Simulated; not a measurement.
# Mn5O8, PBE: a self-consistent calculation at fixed positions

Program: an electronic-structure code (development build), plane waves with its own PAW datasets. The cell is strained, with displaced atoms. It was generated, and needn't be a real material.

## Input

Lengths are in Å, energies in eV and positions fractional. Keys for the starting density, mixing and convergence are left out.

```yaml
crystal:
  lattice:
    - [0.017679, 5.710703, 0.01824]
    - [5.116131, -2.839372, -0.006903]
    - [1.595353, -0.009602, -4.510829]
  atoms:
    - { symbol: Mn, position: [0.98615, 0.98455, 0.493197] }
    - { symbol: Mn, position: [0.278174, 0.001607, 0.99213] }
    - { symbol: Mn, position: [0.751263, 0.005062, 0.986377] }
    - { symbol: Mn, position: [0.718449, 0.469828, 0.364887] }
    - { symbol: Mn, position: [0.261898, 0.527007, 0.657819] }
    - { symbol: O, position: [0.337169, 0.205351, 0.620264] }
    - { symbol: O, position: [0.12764, 0.798658, 0.414786] }
    - { symbol: O, position: [0.664657, 0.797428, 0.42296] }
    - { symbol: O, position: [0.8973, 0.186778, 0.619612] }
    - { symbol: O, position: [0.072397, 0.175961, 0.11411] }
    - { symbol: O, position: [0.886364, 0.800517, 0.903018] }
    - { symbol: O, position: [0.616354, 0.226191, 0.056283] }
    - { symbol: O, position: [0.371856, 0.740083, 0.933418] }
kpoints:
  mp_grid: { grid: [4, 4, 4], shift: [0.0, 0.0, 0.5] }
magnetization:
  spin_polarized: false
scf:
  occupations: { method: fermi_dirac }
  lower_state_search: "off"
hamiltonian:
  pseudopotentials: { kind: paw }
  xc: pbe
basis:
  ecutwfc: 420
```

## Result

- Free energy: -24026.0464 eV per cell, -1848.1574 eV per atom (its zero depends on the PAW datasets)
- Energy extrapolated to zero smearing: -24025.6790 eV per cell
- Valence electrons: 123
- k-points at the start of the run: 32
- Spin: not polarised

Electrons near each atom are the smooth valence density's integral over a sphere (radii in Å: Mn 1.40, O 0.95). The spheres may overlap, only waves up to 11 Å⁻¹ are summed, and the values aren't ionic charges.

| Atom | Electrons |
|---|---|
| Mn 1 | 17.47 |
| Mn 2 | 15.93 |
| Mn 3 | 16.47 |
| Mn 4 | 14.11 |
| Mn 5 | 14.41 |
| O 6 | 5.74 |
| O 7 | 5.72 |
| O 8 | 5.74 |
| O 9 | 5.84 |
| O 10 | 5.79 |
| O 11 | 5.73 |
| O 12 | 5.64 |
| O 13 | 5.60 |

Long-wave Fourier components of the smooth valence density, as its integral over the cell times exp(-iG·r), in electrons:

| h k l | d, Å | Re | Im |
|---|---|---|---|
| 1 0 0 | 4.934 | 10.7 | 1.38 |
| 1 -1 0 | 4.899 | 13.6 | 1.51 |
| 0 1 0 | 4.832 | 24.3 | 0.99 |
| 0 0 1 | 4.511 | -1.35 | 4.16 |
| 0 1 1 | 4.036 | 22.7 | -2.39 |
| 1 -1 -1 | 3.651 | 3.25 | 2.44 |
| 1 0 1 | 3.641 | 4.68 | -1.09 |
| 1 0 -1 | 3.086 | -28.5 | -0.72 |
| 1 -1 1 | 3.063 | -31.5 | 1.01 |
| 0 1 -1 | 2.857 | 21.8 | -1.88 |
| 2 -1 0 | 2.855 | 11.5 | 9.18 |
| 1 1 0 | 2.816 | 17.7 | 2.77 |
| 1 -2 0 | 2.796 | 15.1 | -0.18 |
| 1 1 1 | 2.774 | -26.9 | -2.06 |

This state isn't known to be the ground state.
